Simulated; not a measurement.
# Br4Rb4F15, a composed functional: a self-consistent calculation at fixed positions

Program: an electronic-structure code (development build), plane waves with its own PAW datasets. The cell is a crystal's, with a point defect. It was generated, and needn't be a real material.

## Input

Lengths are in Å, energies in eV and positions fractional. Keys for the starting density, mixing and convergence are left out.

```yaml
crystal:
  lattice:
    - [-2.942549, 9.537966, 5.713923]
    - [6.110638, 0.054587, 0.03394]
    - [3.051723, 3.20008, -5.688158]
  atoms:
    - { symbol: Br, position: [0.249017, 0.995931, 0.250282] }
    - { symbol: Br, position: [0.746354, 0.003733, 0.747008] }
    - { symbol: Br, position: [0.000721, 0.506165, 0.991514] }
    - { symbol: Br, position: [0.503165, 0.498948, 0.503615] }
    - { symbol: Rb, position: [0.124342, 0.254965, 0.622961] }
    - { symbol: Rb, position: [0.621949, 0.248042, 0.124176] }
    - { symbol: Rb, position: [0.377433, 0.745912, 0.876969] }
    - { symbol: Rb, position: [0.875567, 0.756456, 0.370747] }
    - { symbol: F, position: [0.387292, 0.278942, 0.138364] }
    - { symbol: F, position: [0.882009, 0.268274, 0.652621] }
    - { symbol: F, position: [0.134616, 0.464487, 0.90081] }
    - { symbol: F, position: [0.635546, 0.470204, 0.397649] }
    - { symbol: F, position: [0.730646, 0.964035, 0.499333] }
    - { symbol: F, position: [0.480362, 0.76054, 0.247411] }
    - { symbol: F, position: [0.984369, 0.762504, 0.757547] }
    - { symbol: F, position: [0.361749, 0.529556, 0.599759] }
    - { symbol: F, position: [0.872761, 0.528239, 0.101765] }
    - { symbol: F, position: [0.117289, 0.726389, 0.353251] }
    - { symbol: F, position: [0.616606, 0.732345, 0.851789] }
    - { symbol: F, position: [0.016967, 0.235948, 0.248471] }
    - { symbol: F, position: [0.515861, 0.241906, 0.737067] }
    - { symbol: F, position: [0.266913, 0.035989, 0.498127] }
    - { symbol: F, position: [0.764887, 0.030383, 0.002579] }
kpoints:
  mp_grid: { grid: [2, 4, 3], shift: [0.5, 0.5, 0.5] }
magnetization:
  spin_polarized: false
scf:
  occupations: { method: gaussian, width: 0.0158 }
  lower_state_search: "off"
hamiltonian:
  pseudopotentials: { kind: paw }
  xc: { exchange: rpw86, correlation: lyp }
total_charge: 2
basis:
  ecutwfc: 420
```

## Result

- Free energy: -36726.3499 eV per cell, -1596.7978 eV per atom (its zero depends on the PAW datasets)
- Energy extrapolated to zero smearing: -36726.3469 eV per cell
- Valence electrons: 167
- k-points at the start of the run: 12
- Spin: not polarised

Electrons near each atom are the smooth valence density's integral over a sphere (radii in Å: Br 1.40, Rb 1.40, F 0.96). The spheres may overlap, only waves up to 11 Å⁻¹ are summed, and the values aren't ionic charges.

| Atom | Electrons |
|---|---|
| Br 1 | 6.08 |
| Br 2 | 6.52 |
| Br 3 | 6.97 |
| Br 4 | 6.80 |
| Rb 5 | 7.43 |
| Rb 6 | 7.43 |
| Rb 7 | 7.42 |
| Rb 8 | 7.43 |
| F 9 | 6.59 |
| F 10 | 6.64 |
| F 11 | 6.68 |
| F 12 | 6.65 |
| F 13 | 6.65 |
| F 14 | 6.66 |
| F 15 | 6.71 |
| F 16 | 6.65 |
| F 17 | 6.68 |
| F 18 | 6.61 |
| F 19 | 6.65 |
| F 20 | 6.65 |
| F 21 | 6.71 |
| F 22 | 6.57 |
| F 23 | 6.64 |

Long-wave Fourier components of the smooth valence density, as its integral over the cell times exp(-iG·r), in electrons:

| h k l | d, Å | Re | Im |
|---|---|---|---|
| 1 0 0 | 11.143 | -0.97 | 6.74 |
| 0 0 1 | 6.525 | -6.23 | 0.04 |
| 1 0 -1 | 5.711 | 2.56 | 6.44 |
| 2 0 0 | 5.572 | 7.12 | 0.73 |
| 1 0 1 | 5.553 | -0.25 | 6.10 |
| 0 1 0 | 5.412 | -8.46 | -1.38 |
| 0 1 1 | 5.376 | -5.88 | -1.32 |
| 1 -1 -1 | 5.363 | 0.61 | 6.79 |
| 1 -1 0 | 5.331 | 0.69 | 7.75 |
| 1 1 0 | 4.508 | -1.91 | 7.23 |
| 1 1 1 | 4.448 | -28.7 | 5.38 |
| 2 -1 -1 | 4.426 | 4.64 | -0.92 |
| 2 -1 0 | 4.371 | -21.4 | -0.21 |
| 2 0 -1 | 4.306 | 7.11 | 2.36 |

This state isn't known to be the ground state.
